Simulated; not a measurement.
# Na4Mg2Pb2, PBE: a self-consistent calculation at fixed positions

Program: an electronic-structure code (development build), plane waves with its own PAW datasets. The cell is strained, with displaced atoms. It was generated, and needn't be a real material.

## Input

Lengths are in Å, energies in eV and positions fractional. Keys for the starting density, mixing and convergence are left out.

```yaml
crystal:
  lattice:
    - [5.210987, 0.010308, -0.001008]
    - [-2.596567, 4.484871, -0.021085]
    - [-0.002006, -0.049618, 10.297645]
  atoms:
    - { symbol: Na, position: [0.341091, 0.705179, 0.620335] }
    - { symbol: Na, position: [0.723518, 0.329495, 0.085631] }
    - { symbol: Na, position: [0.331104, 0.715356, 0.95415] }
    - { symbol: Na, position: [0.657121, 0.287408, 0.411538] }
    - { symbol: Mg, position: [0.00967, 0.002799, 0.259166] }
    - { symbol: Mg, position: [0.028479, 0.987229, 0.730281] }
    - { symbol: Pb, position: [0.320108, 0.746204, 0.252471] }
    - { symbol: Pb, position: [0.660268, 0.332916, 0.773416] }
kpoints:
  mp_grid: { grid: [4, 4, 2], shift: [0.5, 0.5, 0.5] }
magnetization:
  spin_polarized: false
scf:
  occupations: { method: fermi_dirac }
  lower_state_search: "off"
hamiltonian:
  pseudopotentials: { kind: paw }
  xc: pbe
basis:
  ecutwfc: 420
```

## Result

- Free energy: -33606.3845 eV per cell, -4200.7981 eV per atom (its zero depends on the PAW datasets)
- Energy extrapolated to zero smearing: -33606.3694 eV per cell
- Valence electrons: 84
- k-points at the start of the run: 16
- Spin: not polarised

Electrons near each atom are the smooth valence density's integral over a sphere (radii in Å: Na 1.40, Mg 1.40, Pb 1.40). The spheres may overlap, only waves up to 11 Å⁻¹ are summed, and the values aren't ionic charges.

| Atom | Electrons |
|---|---|
| Na 1 | 8.27 |
| Na 2 | 8.29 |
| Na 3 | 8.26 |
| Na 4 | 8.27 |
| Mg 5 | 8.89 |
| Mg 6 | 8.82 |
| Pb 7 | 12.19 |
| Pb 8 | 12.11 |

Long-wave Fourier components of the smooth valence density, as its integral over the cell times exp(-iG·r), in electrons:

| h k l | d, Å | Re | Im |
|---|---|---|---|
| 0 0 1 | 10.297 | 2.08 | -0.79 |
| 0 0 2 | 5.149 | -24.5 | -0.97 |
| 1 0 0 | 4.515 | -7.02 | -1.80 |
| 1 -1 0 | 4.499 | -19.9 | -6.50 |
| 0 1 0 | 4.490 | 1.82 | 2.56 |
| 1 0 -1 | 4.143 | 2.96 | 3.08 |
| 0 1 -1 | 4.130 | -7.29 | 4.65 |
| 1 -1 1 | 4.130 | -0.10 | 5.00 |
| 1 0 1 | 4.127 | -3.47 | -1.25 |
| 1 -1 -1 | 4.116 | -8.68 | -4.48 |
| 0 1 1 | 4.101 | -0.29 | -3.01 |
| 0 0 3 | 3.432 | 10.2 | -2.06 |
| 1 0 -2 | 3.403 | -8.05 | 5.81 |
| 0 1 -2 | 3.400 | -19.7 | -2.11 |

This state isn't known to be the ground state.
